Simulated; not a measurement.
# Au3In3La3, a composed functional: a self-consistent calculation at fixed positions

Program: an electronic-structure code (development build), plane waves with its own PAW datasets. The cell is a slab in vacuum. It was generated, and needn't be a real material.

## Input

Lengths are in Å, energies in eV and positions fractional. Keys for the starting density, mixing and convergence are left out.

```yaml
crystal:
  lattice:
    - [4.220731, 0.0, 0.0]
    - [-0.017096, 7.543242, 0.0]
    - [0.0, 0.0, 16.543456]
  atoms:
    - { symbol: Au, position: [0.490833, 0.653491, 0.287184] }
    - { symbol: In, position: [0.01926, 0.878959, 0.28413] }
    - { symbol: In, position: [0.039067, 0.532656, 0.193017] }
    - { symbol: In, position: [0.990386, 0.528541, 0.379346] }
    - { symbol: Au, position: [0.989539, 0.148428, 0.159514] }
    - { symbol: Au, position: [0.990675, 0.634145, 0.02119] }
    - { symbol: La, position: [0.51149, 0.220091, 0.277976] }
    - { symbol: La, position: [0.502985, 0.350157, 0.048572] }
    - { symbol: La, position: [0.49536, 0.858247, 0.110305] }
kpoints:
  mp_grid: { grid: [4, 3, 1], shift: [0.5, 0.5, 0.0] }
magnetization:
  spin_polarized: false
scf:
  occupations: { method: fermi_dirac }
  lower_state_search: "off"
hamiltonian:
  pseudopotentials: { kind: paw }
  xc: { exchange: r2scan, correlation: pbe }
basis:
  ecutwfc: 500
```

## Result

- Free energy: -75113.3495 eV per cell, -8345.9277 eV per atom (its zero depends on the PAW datasets)
- Energy extrapolated to zero smearing: -75113.2496 eV per cell
- Valence electrons: 129
- k-points at the start of the run: 6
- Spin: not polarised

Electrons near each atom are the smooth valence density's integral over a sphere (radii in Å: Au 1.40, In 1.40, La 1.40). The spheres may overlap, only waves up to 11 Å⁻¹ are summed, and the values aren't ionic charges.

| Atom | Electrons |
|---|---|
| Au 1 | 18.07 |
| In 2 | 11.60 |
| In 3 | 11.62 |
| In 4 | 11.42 |
| Au 5 | 18.02 |
| Au 6 | 17.90 |
| La 7 | 8.22 |
| La 8 | 8.17 |
| La 9 | 8.19 |

Long-wave Fourier components of the smooth valence density, as its integral over the cell times exp(-iG·r), in electrons:

| h k l | d, Å | Re | Im |
|---|---|---|---|
| 0 0 1 | 16.544 | 33.0 | -89.8 |
| 0 0 2 | 8.272 | -24.9 | -15.2 |
| 0 1 0 | 7.543 | -23.7 | 17.0 |
| 0 1 1 | 6.863 | 6.79 | 8.85 |
| 0 1 -1 | 6.863 | -10.9 | -9.21 |
| 0 1 2 | 5.574 | -23.9 | -12.1 |
| 0 1 -2 | 5.574 | 3.37 | 12.5 |
| 0 0 3 | 5.514 | 17.9 | 3.22 |
| 0 1 3 | 4.452 | -27.2 | 30.3 |
| 0 1 -3 | 4.452 | -14.8 | 19.9 |
| 1 0 0 | 4.221 | 24.8 | -1.53 |
| 0 0 4 | 4.136 | 10.8 | -16.7 |
| 1 0 1 | 4.090 | 8.42 | -12.2 |
| 1 0 -1 | 4.090 | 13.3 | 13.1 |

This state isn't known to be the ground state.
